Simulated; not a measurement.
# LaSi2B2, PBE: a self-consistent calculation at fixed positions

Program: an electronic-structure code (development build), plane waves with its own PAW datasets. The cell is a known structure type with other elements put in, then strained and with its atoms displaced. It was generated, and needn't be a real material.

## Input

Lengths are in Å, energies in eV and positions fractional. Keys for the starting density, mixing and convergence are left out.

```yaml
crystal:
  lattice:
    - [0.023487, 3.751311, -0.106389]
    - [3.728892, 0.023487, 0.073183]
    - [1.772813, 2.03768, -5.228249]
  atoms:
    - { symbol: La, position: [0.989155, 0.006826, 0.999856] }
    - { symbol: Si, position: [0.725423, 0.219113, 0.503664] }
    - { symbol: Si, position: [0.271922, 0.74106, 0.500233] }
    - { symbol: B, position: [0.369965, 0.388367, 0.242034] }
    - { symbol: B, position: [0.627681, 0.63729, 0.746251] }
kpoints:
  mp_grid: { grid: [5, 5, 4], shift: [0.5, 0.0, 0.5] }
magnetization:
  spin_polarized: false
scf:
  occupations: { method: fermi_dirac, width: 0.0141 }
  lower_state_search: "off"
hamiltonian:
  pseudopotentials: { kind: paw }
  xc: pbe
basis:
  ecutwfc: 420
```

## Result

- Free energy: -7832.9355 eV per cell, -1566.5871 eV per atom (its zero depends on the PAW datasets)
- Energy extrapolated to zero smearing: -7832.9348 eV per cell
- Valence electrons: 25
- k-points at the start of the run: 50
- Spin: not polarised

Electrons near each atom are the smooth valence density's integral over a sphere (radii in Å: La 1.40, Si 1.40, B 1.15). The spheres may overlap, only waves up to 11 Å⁻¹ are summed, and the values aren't ionic charges.

| Atom | Electrons |
|---|---|
| La 1 | 8.36 |
| Si 2 | 3.63 |
| Si 3 | 3.63 |
| B 4 | 2.65 |
| B 5 | 2.70 |

Long-wave Fourier components of the smooth valence density, as its integral over the cell times exp(-iG·r), in electrons:

| h k l | d, Å | Re | Im |
|---|---|---|---|
| 0 0 1 | 5.202 | 2.46 | 0.07 |
| 1 0 1 | 3.591 | 3.17 | 0.25 |
| 0 1 0 | 3.554 | 2.97 | 0.00 |
| 0 1 1 | 3.465 | 2.40 | -0.13 |
| 1 0 0 | 3.462 | 2.20 | 0.33 |
| 1 1 1 | 2.661 | 4.06 | -0.19 |
| 1 -1 0 | 2.623 | 3.89 | 0.71 |
| 1 0 2 | 2.621 | 4.39 | 0.34 |
| 0 0 2 | 2.601 | 2.06 | -0.19 |
| 0 1 -1 | 2.591 | 4.34 | -0.33 |
| 0 1 2 | 2.490 | 4.04 | -0.12 |
| 1 0 -1 | 2.475 | 4.14 | 0.15 |
| 1 -1 1 | 2.410 | 3.41 | 0.17 |
| 1 1 2 | 2.381 | 3.27 | 0.17 |

This state isn't known to be the ground state.
